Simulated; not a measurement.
# In3La3Rh3, PBE: a self-consistent calculation at fixed positions

Program: an electronic-structure code (development build), plane waves with its own PAW datasets. The cell is a known structure type with other elements put in, then strained and with its atoms displaced. It was generated, and needn't be a real material.

## Input

Lengths are in Å, energies in eV and positions fractional. Keys for the starting density, mixing and convergence are left out.

```yaml
crystal:
  lattice:
    - [3.971424, 6.667437, -0.203583]
    - [-3.622449, 6.465956, -0.040483]
    - [-0.093603, -0.080869, 4.491136]
  atoms:
    - { symbol: In, position: [0.217486, 0.769031, 0.03115] }
    - { symbol: In, position: [0.763593, 0.00929, 0.011135] }
    - { symbol: In, position: [0.983935, 0.24904, 0.993474] }
    - { symbol: La, position: [0.584437, 0.438283, 0.524977] }
    - { symbol: La, position: [0.402107, 0.986644, 0.539344] }
    - { symbol: La, position: [0.973508, 0.607327, 0.499094] }
    - { symbol: Rh, position: [0.981019, 0.009136, 0.496079] }
    - { symbol: Rh, position: [0.301129, 0.319253, 0.958821] }
    - { symbol: Rh, position: [0.643249, 0.684999, 0.986846] }
kpoints:
  mp_grid: { grid: [3, 3, 4], shift: [0.0, 0.5, 0.5] }
magnetization:
  spin_polarized: false
scf:
  occupations: { method: fermi_dirac }
  lower_state_search: "off"
hamiltonian:
  pseudopotentials: { kind: paw }
  xc: pbe
basis:
  ecutwfc: 420
```

## Result

- Free energy: -54758.2159 eV per cell, -6084.2462 eV per atom (its zero depends on the PAW datasets)
- Energy extrapolated to zero smearing: -54758.0919 eV per cell
- Valence electrons: 123
- k-points at the start of the run: 18
- Spin: not polarised

Electrons near each atom are the smooth valence density's integral over a sphere (radii in Å: In 1.40, La 1.40, Rh 1.40). The spheres may overlap, only waves up to 11 Å⁻¹ are summed, and the values aren't ionic charges.

| Atom | Electrons |
|---|---|
| In 1 | 11.52 |
| In 2 | 11.54 |
| In 3 | 11.56 |
| La 4 | 8.22 |
| La 5 | 8.27 |
| La 6 | 8.22 |
| Rh 7 | 16.24 |
| Rh 8 | 16.11 |
| Rh 9 | 16.21 |

Long-wave Fourier components of the smooth valence density, as its integral over the cell times exp(-iG·r), in electrons:

| h k l | d, Å | Re | Im |
|---|---|---|---|
| 1 0 0 | 6.716 | 9.54 | 1.44 |
| 1 1 0 | 6.557 | 5.51 | -3.73 |
| 0 1 0 | 6.420 | 9.44 | 1.36 |
| 0 0 1 | 4.486 | 23.1 | 4.83 |
| 2 1 0 | 3.875 | 23.6 | 6.13 |
| 1 0 -1 | 3.827 | -10.7 | 1.36 |
| 1 -1 0 | 3.791 | 22.9 | 10.7 |
| 1 1 -1 | 3.764 | -13.8 | 3.87 |
| 0 1 1 | 3.708 | -4.49 | -3.71 |
| 1 2 0 | 3.704 | 22.7 | 10.1 |
| 0 1 -1 | 3.647 | -12.9 | 1.01 |
| 1 1 1 | 3.644 | -11.9 | -6.37 |
| 1 0 1 | 3.641 | -7.60 | -6.37 |
| 2 0 0 | 3.358 | 0.05 | 0.05 |

This state isn't known to be the ground state.
